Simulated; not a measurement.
# TbO2, B3LYP: a self-consistent calculation at fixed positions

Program: an electronic-structure code (development build), plane waves with its own PAW datasets. The cell is strained, with displaced atoms. It was generated, and needn't be a real material.

## Input

Lengths are in Å, energies in eV and positions fractional. Keys for the starting density, mixing and convergence are left out.

```yaml
crystal:
  lattice:
    - [-0.004138, 2.606352, 2.599198]
    - [2.605089, -0.000895, 2.595956]
    - [2.611406, 2.609427, -0.007213]
  atoms:
    - { symbol: Tb, position: [0.012593, 0.995379, 0.98718], spin: 6.0 }
    - { symbol: O, position: [0.277381, 0.228321, 0.241163] }
    - { symbol: O, position: [0.777831, 0.750334, 0.746787] }
kpoints:
  mp_grid: { grid: [4, 4, 4], shift: [0, 0, 0] }
magnetization:
  spin_polarized: true
scf:
  occupations: { method: gaussian, width: 0.0289 }
hamiltonian:
  pseudopotentials: { kind: paw }
  xc: b3lyp
basis:
  ecutwfc: 420
```

## Result

The hybrid ran on the mesh above. Its free energy and density were then corrected to a 6×6×6 mesh, by adding the change that a BLYP run showed between the two meshes.

- Free energy: -11100.1682 eV per cell, -3700.0561 eV per atom (its zero depends on the PAW datasets)
- Valence electrons: 31
- k-points at the start of the run: 36
- Spin: collinear
- Total spin moment of the cell: about 7.0 μB

Electrons near each atom are the smooth valence density's integral over a sphere (radii in Å: Tb 1.40, O 0.95). The spheres may overlap, only waves up to 11 Å⁻¹ are summed, and the values aren't ionic charges. The spin moments are the program's own, from other spheres that don't overlap.

| Atom | Electrons | Spin moment, μB |
|---|---|---|
| Tb 1 | 16.82 | 6.51 |
| O 2 | 5.80 | 0.20 |
| O 3 | 5.81 | 0.20 |

Long-wave Fourier components of the smooth valence density, as its integral over the cell times exp(-iG·r), in electrons:

| h k l | d, Å | Re | Im |
|---|---|---|---|
| 0 0 1 | 3.016 | 11.5 | 0.92 |
| 1 0 0 | 3.011 | 11.3 | -0.91 |
| 0 1 0 | 3.006 | 12.0 | 0.37 |
| 1 1 1 | 3.005 | 10.5 | 0.39 |
| 0 1 1 | 2.610 | 1.74 | 0.23 |
| 1 0 1 | 2.608 | 1.80 | 1.15 |
| 1 1 0 | 2.601 | 1.77 | 0.38 |
| 1 0 -1 | 1.846 | 11.8 | -2.19 |
| 1 1 2 | 1.846 | 11.9 | 0.56 |
| 1 -1 0 | 1.844 | 11.8 | -2.01 |
| 0 1 -1 | 1.843 | 12.0 | -0.18 |
| 2 1 1 | 1.840 | 11.8 | -1.62 |
| 1 2 1 | 1.839 | 11.9 | 0.38 |
| 0 1 2 | 1.576 | 4.42 | 0.87 |

This state isn't known to be the ground state. A hybrid can settle in a wrong state on a partly filled d or f shell, so these values are doubtful.
